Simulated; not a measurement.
# Nd3Sb3Na3, r2SCAN +U: a self-consistent calculation at fixed positions

Program: an electronic-structure code (development build), plane waves with its own PAW datasets. The cell is a known structure type with other elements put in, at an estimated volume. It was generated, and needn't be a real material.

## Input

Lengths are in Å, energies in eV and positions fractional. Keys for the starting density, mixing and convergence are left out.

```yaml
crystal:
  lattice:
    - [4.03400225, 6.9870928, 0.0]
    - [-4.03400225, 6.9870928, 0.0]
    - [0.0, 0.0, 4.72497092]
  atoms:
    - { symbol: Nd, position: [0.58365, 0.41635, 0.5], spin: 3.0 }
    - { symbol: Nd, position: [0.41635, 0.0, 0.5], spin: 3.0 }
    - { symbol: Nd, position: [0.0, 0.58365, 0.5], spin: 3.0 }
    - { symbol: Sb, position: [0.0, 0.0, 0.5] }
    - { symbol: Sb, position: [0.33333, 0.33334, 0.0] }
    - { symbol: Sb, position: [0.66667, 0.66666, 0.0] }
    - { symbol: Na, position: [0.24098, 0.75902, 0.0] }
    - { symbol: Na, position: [0.75902, 0.0, 0.0] }
    - { symbol: Na, position: [0.0, 0.24098, 0.0] }
kpoints:
  mp_grid: { grid: [3, 3, 4], shift: [0.0, 0.0, 0.0] }
magnetization:
  spin_polarized: true
scf:
  occupations: { method: fermi_dirac }
hamiltonian:
  pseudopotentials: { kind: paw }
  xc: r2scan
  hubbard:
    projectors: all-electron-ortho-atomic
    sites: [{ species: Nd, l: f, u: 5.47, j: 0.92 }]
basis:
  ecutwfc: 500
```

## Result

- Free energy: -46010.3156 eV per cell, -5112.2573 eV per atom (its zero depends on the PAW datasets)
- Energy extrapolated to zero smearing: -46010.3121 eV per cell
- Valence electrons: 114
- k-points at the start of the run: 19 (the crystal's symmetry wasn't imposed)
- Spin: collinear
- Total spin moment of the cell: about 12.0 μB

Electrons near each atom are the smooth valence density's integral over a sphere (radii in Å: Nd 1.40, Sb 1.40, Na 1.40). The spheres may overlap, only waves up to 11 Å⁻¹ are summed, and the values aren't ionic charges. The spin moments are the program's own, from other spheres that don't overlap.

| Atom | Electrons | Spin moment, μB |
|---|---|---|
| Nd 1 | 11.67 | 3.93 |
| Nd 2 | 11.67 | 3.93 |
| Nd 3 | 11.67 | 3.93 |
| Sb 4 | 13.26 | -0.04 |
| Sb 5 | 13.27 | -0.06 |
| Sb 6 | 13.27 | -0.06 |
| Na 7 | 8.36 | 0.00 |
| Na 8 | 8.36 | 0.00 |
| Na 9 | 8.36 | 0.00 |

Long-wave Fourier components of the smooth valence density, as its integral over the cell times exp(-iG·r), in electrons:

| h k l | d, Å | Re | Im |
|---|---|---|---|
| 1 0 0 | 6.987 | 0.58 | 0.00 |
| 0 1 0 | 6.987 | 0.58 | 0.00 |
| 1 1 0 | 6.987 | 0.58 | 0.00 |
| 0 0 1 | 4.725 | 5.28 | 0.00 |
| 1 -1 0 | 4.034 | 15.8 | -2.93 |
| 1 2 0 | 4.034 | 15.8 | -2.93 |
| 2 1 0 | 4.034 | 15.8 | 2.93 |
| 0 1 1 | 3.914 | -7.25 | 0.00 |
| 0 1 -1 | 3.914 | -7.25 | 0.00 |
| 1 0 1 | 3.914 | -7.24 | 0.00 |
| 1 0 -1 | 3.914 | -7.25 | 0.00 |
| 1 1 1 | 3.914 | -7.24 | 0.01 |
| 1 1 -1 | 3.914 | -7.25 | 0.00 |
| 2 0 0 | 3.494 | 8.93 | 0.00 |

This state isn't known to be the ground state. An open f shell has many self-consistent states, and a run often ends in a higher one.
